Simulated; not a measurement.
# PrBe2Si2, r2SCAN: a self-consistent calculation at fixed positions

Program: an electronic-structure code (development build), plane waves with its own PAW datasets. The cell is a known structure type with other elements put in, at an estimated volume. It was generated, and needn't be a real material.

## Input

Lengths are in Å, energies in eV and positions fractional. Keys for the starting density, mixing and convergence are left out.

```yaml
crystal:
  lattice:
    - [0.0, 3.83749776, 0.0]
    - [3.83749776, 0.0, 0.0]
    - [1.91874838, 1.91874838, -5.03725206]
  atoms:
    - { symbol: Pr, position: [0.0, 0.0, 0.0] }
    - { symbol: Be, position: [0.75, 0.25, 0.5] }
    - { symbol: Be, position: [0.25, 0.75, 0.5] }
    - { symbol: Si, position: [0.3807, 0.3807, 0.2386] }
    - { symbol: Si, position: [0.6193, 0.6193, 0.7614] }
kpoints:
  mp_grid: { grid: [5, 5, 4], shift: [0.0, 0.0, 0.5] }
magnetization:
  spin_polarized: false
scf:
  occupations: { method: gaussian, width: 0.0104 }
  lower_state_search: standard
hamiltonian:
  pseudopotentials: { kind: paw }
  xc: r2scan
basis:
  ecutwfc: 500
```

## Result

- Free energy: -8414.1442 eV per cell, -1682.8288 eV per atom (its zero depends on the PAW datasets)
- Energy extrapolated to zero smearing: -8414.1441 eV per cell
- Valence electrons: 25
- k-points at the start of the run: 30
- Spin: not polarised

Electrons near each atom are the smooth valence density's integral over a sphere (radii in Å: Pr 1.40, Be 1.31, Si 1.40). The spheres may overlap, only waves up to 11 Å⁻¹ are summed, and the values aren't ionic charges.

| Atom | Electrons |
|---|---|
| Pr 1 | 10.56 |
| Be 2 | 2.03 |
| Be 3 | 2.03 |
| Si 4 | 3.66 |
| Si 5 | 3.66 |

Long-wave Fourier components of the smooth valence density, as its integral over the cell times exp(-iG·r), in electrons:

| h k l | d, Å | Re | Im |
|---|---|---|---|
| 0 0 1 | 5.037 | 7.11 | 0.00 |
| 0 1 1 | 3.586 | 4.54 | 0.00 |
| 1 0 1 | 3.586 | 4.54 | 0.00 |
| 0 1 0 | 3.586 | 4.54 | 0.00 |
| 1 0 0 | 3.586 | 4.54 | 0.00 |
| 1 1 1 | 2.713 | 5.34 | 0.00 |
| 1 -1 0 | 2.713 | 5.34 | 0.00 |
| 0 1 2 | 2.527 | 4.89 | 0.00 |
| 1 0 2 | 2.527 | 4.89 | 0.00 |
| 0 1 -1 | 2.527 | 4.89 | 0.00 |
| 1 0 -1 | 2.527 | 4.89 | 0.00 |
| 0 0 2 | 2.519 | 3.52 | 0.00 |
| 1 1 2 | 2.389 | 4.21 | 0.00 |
| 1 1 0 | 2.389 | 4.21 | 0.00 |

This state isn't known to be the ground state.
